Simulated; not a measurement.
# Mn4Ge2, r2SCAN: a self-consistent calculation at fixed positions

Program: an electronic-structure code (development build), plane waves with its own PAW datasets. The cell is a crystal's, with a point defect. It was generated, and needn't be a real material.

## Input

Lengths are in Å, energies in eV and positions fractional. Keys for the starting density, mixing and convergence are left out.

```yaml
crystal:
  lattice:
    - [2.096953, 3.516825, 0.011793]
    - [-2.122066, 3.531324, -0.064568]
    - [0.094878, -0.037858, 5.202531]
  atoms:
    - { symbol: Mn, position: [0.378983, 0.303974, 0.736728] }
    - { symbol: Mn, position: [0.698944, 0.687388, 0.273126] }
    - { symbol: Mn, position: [0.007794, 0.97755, 0.033314] }
    - { symbol: Ge, position: [0.962976, 0.957139, 0.468419] }
    - { symbol: Ge, position: [0.296106, 0.331524, 0.248604] }
    - { symbol: Mn, position: [0.685147, 0.629877, 0.74747] }
kpoints:
  mp_grid: { grid: [5, 5, 4], shift: [0.5, 0.0, 0.0] }
magnetization:
  spin_polarized: false
scf:
  occupations: { method: fermi_dirac }
  lower_state_search: "off"
hamiltonian:
  pseudopotentials: { kind: paw }
  xc: r2scan
basis:
  ecutwfc: 500
```

## Result

- Free energy: -24216.3550 eV per cell, -4036.0592 eV per atom (its zero depends on the PAW datasets)
- Energy extrapolated to zero smearing: -24216.2327 eV per cell
- Valence electrons: 88
- k-points at the start of the run: 51
- Spin: not polarised

Electrons near each atom are the smooth valence density's integral over a sphere (radii in Å: Mn 1.40, Ge 1.40). The spheres may overlap, only waves up to 11 Å⁻¹ are summed, and the values aren't ionic charges.

| Atom | Electrons |
|---|---|
| Mn 1 | 14.82 |
| Mn 2 | 15.31 |
| Mn 3 | 14.76 |
| Ge 4 | 13.62 |
| Ge 5 | 13.58 |
| Mn 6 | 14.79 |

Long-wave Fourier components of the smooth valence density, as its integral over the cell times exp(-iG·r), in electrons:

| h k l | d, Å | Re | Im |
|---|---|---|---|
| 0 0 1 | 5.199 | -2.08 | -4.05 |
| 0 1 0 | 3.629 | 0.30 | 3.41 |
| 1 0 0 | 3.608 | 2.29 | 5.36 |
| 1 1 0 | 3.524 | -4.60 | 6.18 |
| 0 1 -1 | 3.031 | -2.30 | 4.07 |
| 1 0 1 | 2.998 | 0.60 | -13.6 |
| 1 1 -1 | 2.937 | 1.95 | -5.56 |
| 1 0 -1 | 2.932 | 3.56 | 5.88 |
| 0 1 1 | 2.923 | 5.97 | -7.68 |
| 1 1 1 | 2.897 | 4.68 | -0.82 |
| 0 0 2 | 2.600 | -20.0 | 0.24 |
| 0 1 -2 | 2.153 | 32.6 | 4.74 |
| 1 0 2 | 2.133 | 23.6 | -0.45 |
| 1 -1 0 | 2.108 | 44.9 | -6.89 |

This state isn't known to be the ground state.
